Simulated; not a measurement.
# K2NaAlF6, r2SCAN: a self-consistent calculation at fixed positions

Program: an electronic-structure code (development build), plane waves with its own PAW datasets. The cell matches entry 9009341 of the Crystallography Open Database, at 0.973 times its volume per atom.

## Input

Lengths are in Å, energies in eV and positions fractional. Keys for the starting density, mixing and convergence are left out.

```yaml
crystal:
  lattice:
    - [0.0, 4.020929, 4.020929]
    - [4.020929, 0.0, 4.020929]
    - [4.020929, 4.020929, 0.0]
  atoms:
    - { symbol: K, position: [0.25, 0.25, 0.25] }
    - { symbol: K, position: [0.75, 0.75, 0.75] }
    - { symbol: Na, position: [0.5, 0.5, 0.5] }
    - { symbol: Al, position: [0.0, 0.0, 0.0] }
    - { symbol: F, position: [0.7775, 0.2225, 0.2225] }
    - { symbol: F, position: [0.2225, 0.7775, 0.2225] }
    - { symbol: F, position: [0.2225, 0.7775, 0.7775] }
    - { symbol: F, position: [0.7775, 0.2225, 0.7775] }
    - { symbol: F, position: [0.2225, 0.2225, 0.7775] }
    - { symbol: F, position: [0.7775, 0.7775, 0.2225] }
kpoints:
  mp_grid: { grid: [4, 4, 4], shift: [0.0, 0.0, 0.0] }
magnetization:
  spin_polarized: false
scf:
  occupations: { method: gaussian, width: 0.0114 }
  lower_state_search: "off"
hamiltonian:
  pseudopotentials: { kind: paw }
  xc: r2scan
basis:
  ecutwfc: 500
```

## Result

- Free energy: -9989.8196 eV per cell, -998.9820 eV per atom (its zero depends on the PAW datasets)
- Energy extrapolated to zero smearing: -9989.8196 eV per cell
- Valence electrons: 72
- k-points at the start of the run: 8
- Spin: not polarised

Electrons near each atom are the smooth valence density's integral over a sphere (radii in Å: K 1.40, Na 1.40, Al 1.40, F 0.96). The spheres may overlap, only waves up to 11 Å⁻¹ are summed, and the values aren't ionic charges.

| Atom | Electrons |
|---|---|
| K 1 | 7.84 |
| K 2 | 7.84 |
| Na 3 | 8.54 |
| Al 4 | 5.07 |
| F 5 | 6.81 |
| F 6 | 6.81 |
| F 7 | 6.81 |
| F 8 | 6.81 |
| F 9 | 6.81 |
| F 10 | 6.81 |

Long-wave Fourier components of the smooth valence density, as its integral over the cell times exp(-iG·r), in electrons:

| h k l | d, Å | Re | Im |
|---|---|---|---|
| 0 0 1 | 4.643 | 0.27 | 0.00 |
| 0 1 0 | 4.643 | 0.27 | 0.00 |
| 1 0 0 | 4.643 | 0.27 | 0.00 |
| 1 1 1 | 4.643 | 0.27 | 0.00 |
| 0 1 1 | 4.021 | 9.03 | 0.00 |
| 1 0 1 | 4.021 | 9.03 | 0.00 |
| 1 1 0 | 4.021 | 9.03 | 0.00 |
| 0 1 -1 | 2.843 | 6.92 | 0.00 |
| 1 0 -1 | 2.843 | 6.92 | 0.00 |
| 1 1 2 | 2.843 | 6.92 | 0.00 |
| 1 2 1 | 2.843 | 6.92 | 0.00 |
| 1 -1 0 | 2.843 | 6.92 | 0.00 |
| 2 1 1 | 2.843 | 6.92 | 0.00 |
| 0 1 2 | 2.425 | -7.43 | 0.00 |

This state isn't known to be the ground state.
